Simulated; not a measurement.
# PdSe2Cs2Al4, PBEsol: a self-consistent calculation at fixed positions

Program: an electronic-structure code (development build), plane waves with its own PAW datasets. The cell is a known structure type with other elements put in, then strained and with its atoms displaced. It was generated, and needn't be a real material.

## Input

Lengths are in Å, energies in eV and positions fractional. Keys for the starting density, mixing and convergence are left out.

```yaml
crystal:
  lattice:
    - [-3.855681, 3.800821, 4.189406]
    - [3.859761, -3.79167, 4.184668]
    - [3.835966, 3.771955, -4.180856]
  atoms:
    - { symbol: Pd, position: [0.028496, 0.010849, 0.985143] }
    - { symbol: Se, position: [0.328342, 0.352212, 0.978108] }
    - { symbol: Se, position: [0.657088, 0.613462, 0.004901] }
    - { symbol: Cs, position: [0.780667, 0.274919, 0.549721] }
    - { symbol: Cs, position: [0.256675, 0.732616, 0.486095] }
    - { symbol: Al, position: [0.209682, 0.203173, 0.385193] }
    - { symbol: Al, position: [0.187694, 0.764579, 0.944138] }
    - { symbol: Al, position: [0.829221, 0.803767, 0.599839] }
    - { symbol: Al, position: [0.803663, 0.262856, 0.012087] }
kpoints:
  mp_grid: { grid: [3, 3, 4], shift: [0.0, 0.0, 0.0] }
magnetization:
  spin_polarized: false
scf:
  occupations: { method: fermi_dirac }
  lower_state_search: "off"
hamiltonian:
  pseudopotentials: { kind: paw }
  xc: pbesol
basis:
  ecutwfc: 420
```

## Result

- Free energy: -31020.5940 eV per cell, -3446.7327 eV per atom (its zero depends on the PAW datasets)
- Energy extrapolated to zero smearing: -31020.5133 eV per cell
- Valence electrons: 80
- k-points at the start of the run: 19
- Spin: not polarised

Electrons near each atom are the smooth valence density's integral over a sphere (radii in Å: Pd 1.40, Se 1.40, Cs 1.40, Al 1.40). The spheres may overlap, only waves up to 11 Å⁻¹ are summed, and the values aren't ionic charges.

| Atom | Electrons |
|---|---|
| Pd 1 | 17.84 |
| Se 2 | 14.92 |
| Se 3 | 14.88 |
| Cs 4 | 6.74 |
| Cs 5 | 6.72 |
| Al 6 | 2.11 |
| Al 7 | 2.10 |
| Al 8 | 2.33 |
| Al 9 | 1.80 |

Long-wave Fourier components of the smooth valence density, as its integral over the cell times exp(-iG·r), in electrons:

| h k l | d, Å | Re | Im |
|---|---|---|---|
| 0 1 0 | 5.669 | -3.95 | -3.11 |
| 1 0 -1 | 5.663 | 1.92 | -4.39 |
| 1 0 0 | 5.623 | 4.69 | -3.71 |
| 0 1 -1 | 5.611 | -4.06 | -4.00 |
| 1 -1 0 | 5.412 | 31.0 | -3.01 |
| 0 0 1 | 5.384 | 32.2 | 4.68 |
| 1 1 -1 | 4.187 | 3.33 | -5.88 |
| 1 -1 -1 | 3.848 | 42.9 | -5.19 |
| 1 -1 1 | 3.786 | 42.6 | -2.55 |
| 2 0 -1 | 3.313 | 9.13 | -6.98 |
| 0 2 -1 | 3.310 | 19.7 | -2.01 |
| 1 1 0 | 3.309 | 12.8 | -4.83 |
| 1 1 -2 | 3.301 | 15.8 | -5.02 |
| 2 -1 -1 | 3.180 | 0.86 | -3.91 |

This state isn't known to be the ground state.
